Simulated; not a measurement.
# Ba2Cd2Sb2F2, PBEsol: a self-consistent calculation at fixed positions

Program: an electronic-structure code (development build), plane waves with its own PAW datasets. The cell is strained, with displaced atoms. It was generated, and needn't be a real material.

## Input

Lengths are in Å, energies in eV and positions fractional. Keys for the starting density, mixing and convergence are left out.

```yaml
crystal:
  lattice:
    - [4.691917, -0.035296, -0.027033]
    - [-0.035296, 4.609315, -8.0e-06]
    - [-0.057499, -1.8e-05, 9.775659]
  atoms:
    - { symbol: Ba, position: [0.24051, 0.278735, 0.359786] }
    - { symbol: Ba, position: [0.690569, 0.720416, 0.642882] }
    - { symbol: Cd, position: [0.254694, 0.760537, 0.027825] }
    - { symbol: Cd, position: [0.745769, 0.283506, 0.039115] }
    - { symbol: Sb, position: [0.272109, 0.276999, 0.824986] }
    - { symbol: Sb, position: [0.707201, 0.722364, 0.156829] }
    - { symbol: F, position: [0.248217, 0.789863, 0.563105] }
    - { symbol: F, position: [0.780597, 0.208321, 0.495488] }
kpoints:
  mp_grid: { grid: [4, 4, 2], shift: [0.0, 0.0, 0.5] }
magnetization:
  spin_polarized: false
scf:
  occupations: { method: cold, width: 0.015 }
  lower_state_search: "off"
hamiltonian:
  pseudopotentials: { kind: paw }
  xc: pbesol
basis:
  ecutwfc: 420
```

## Result

- Free energy: -42516.3583 eV per cell, -5314.5448 eV per atom (its zero depends on the PAW datasets)
- Energy extrapolated to zero smearing: -42516.3583 eV per cell
- Valence electrons: 104
- k-points at the start of the run: 16
- Spin: not polarised

Electrons near each atom are the smooth valence density's integral over a sphere (radii in Å: Ba 1.40, Cd 1.40, Sb 1.40, F 0.96). The spheres may overlap, only waves up to 11 Å⁻¹ are summed, and the values aren't ionic charges.

| Atom | Electrons |
|---|---|
| Ba 1 | 7.31 |
| Ba 2 | 7.42 |
| Cd 3 | 18.88 |
| Cd 4 | 18.96 |
| Sb 5 | 13.11 |
| Sb 6 | 13.51 |
| F 7 | 6.70 |
| F 8 | 6.67 |

Long-wave Fourier components of the smooth valence density, as its integral over the cell times exp(-iG·r), in electrons:

| h k l | d, Å | Re | Im |
|---|---|---|---|
| 0 0 1 | 9.775 | 27.4 | -4.51 |
| 0 0 2 | 4.888 | 27.3 | -19.3 |
| 1 0 0 | 4.691 | -6.28 | -0.75 |
| 0 1 0 | 4.609 | -5.32 | 0.38 |
| 1 0 -1 | 4.249 | -18.1 | 1.05 |
| 1 0 1 | 4.210 | 11.0 | -0.01 |
| 0 1 -1 | 4.169 | -13.2 | 1.03 |
| 0 1 1 | 4.169 | 1.25 | 3.18 |
| 1 0 -2 | 3.404 | -19.3 | -0.69 |
| 1 0 2 | 3.365 | 24.1 | 6.00 |
| 0 1 -2 | 3.353 | -24.4 | 0.74 |
| 0 1 2 | 3.353 | 29.9 | 1.55 |
| 1 -1 0 | 3.313 | -11.8 | 0.09 |
| 1 1 0 | 3.263 | 14.5 | -7.77 |

This state isn't known to be the ground state.
